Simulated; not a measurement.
# AlB2Fe2, r2SCAN +U with spin-orbit coupling: a self-consistent calculation at fixed positions

Program: an electronic-structure code (development build), plane waves with its own PAW datasets. The cell matches entry 1530233 of the Crystallography Open Database, at 0.974 times its volume per atom.

## Input

Lengths are in Å, energies in eV and positions fractional. Keys for the starting density, mixing and convergence are left out.

```yaml
crystal:
  lattice:
    - [2.897145, 0.0, 0.0]
    - [1.448572, -5.474147, 0.0]
    - [0.0, 0.0, -2.849569]
  atoms:
    - { symbol: Al, position: [0.0, 0.0, 0.0] }
    - { symbol: B, position: [0.22, 0.56, 0.0] }
    - { symbol: B, position: [0.78, 0.44, 0.0] }
    - { symbol: Fe, position: [0.352, 0.296, 0.5] }
    - { symbol: Fe, position: [0.648, 0.704, 0.5] }
kpoints:
  mp_grid: { grid: [6, 4, 6], shift: [0.0, 0.0, 0.0] }
magnetization:
  noncollinear: true
  spin_orbit: true
scf:
  occupations: { method: fermi_dirac, width: 0.0363 }
hamiltonian:
  pseudopotentials: { kind: paw_fr }
  xc: r2scan
  hubbard:
    projectors: all-electron-ortho-atomic
    sites: [{ species: Fe, l: d, u_eff: 6.17 }]
basis:
  ecutwfc: 500
```

## Result

- Free energy: -9811.3304 eV per cell, -1962.2661 eV per atom (its zero depends on the PAW datasets)
- Energy extrapolated to zero smearing: -9811.3293 eV per cell
- Valence electrons: 41
- k-points at the start of the run: 76 (the crystal's symmetry wasn't imposed)
- Spin: spinor wavefunctions, with every site's spin moment under 0.01 μB

Electrons near each atom are the smooth valence density's integral over a sphere (radii in Å: Al 1.40, B 1.15, Fe 1.40). The spheres may overlap, only waves up to 11 Å⁻¹ are summed, and the values aren't ionic charges.

| Atom | Electrons |
|---|---|
| Al 1 | 2.46 |
| B 2 | 3.80 |
| B 3 | 3.80 |
| Fe 4 | 16.60 |
| Fe 5 | 16.60 |

Eigenvalues of the Hubbard occupation matrices (spin and orbital together):

- Fe 4 3d: 0.19 0.19 0.75 0.75 0.81 0.81 0.86 0.86 0.89 0.89
- Fe 5 3d: 0.19 0.19 0.75 0.75 0.81 0.81 0.86 0.86 0.89 0.89

Long-wave Fourier components of the smooth valence density, as its integral over the cell times exp(-iG·r), in electrons:

| h k l | d, Å | Re | Im |
|---|---|---|---|
| 0 1 0 | 5.474 | -10.7 | 0.00 |
| 0 0 1 | 2.850 | -19.5 | 0.00 |
| 1 0 0 | 2.801 | -12.4 | 0.00 |
| 1 1 0 | 2.801 | -12.4 | 0.00 |
| 0 2 0 | 2.737 | -16.1 | 0.00 |
| 0 1 1 | 2.528 | 4.05 | 0.00 |
| 0 1 -1 | 2.528 | 4.05 | 0.00 |
| 1 -1 0 | 2.269 | 16.9 | 0.00 |
| 1 2 0 | 2.269 | 16.9 | 0.00 |
| 1 0 1 | 1.998 | 10.1 | 0.00 |
| 1 0 -1 | 1.998 | 10.1 | 0.00 |
| 1 1 1 | 1.998 | 10.1 | 0.00 |
| 1 1 -1 | 1.998 | 10.1 | 0.00 |
| 0 2 1 | 1.974 | 14.6 | 0.00 |

A later search on this cell and these settings reached a state 718 meV per atom lower, so the state above isn't the ground state.
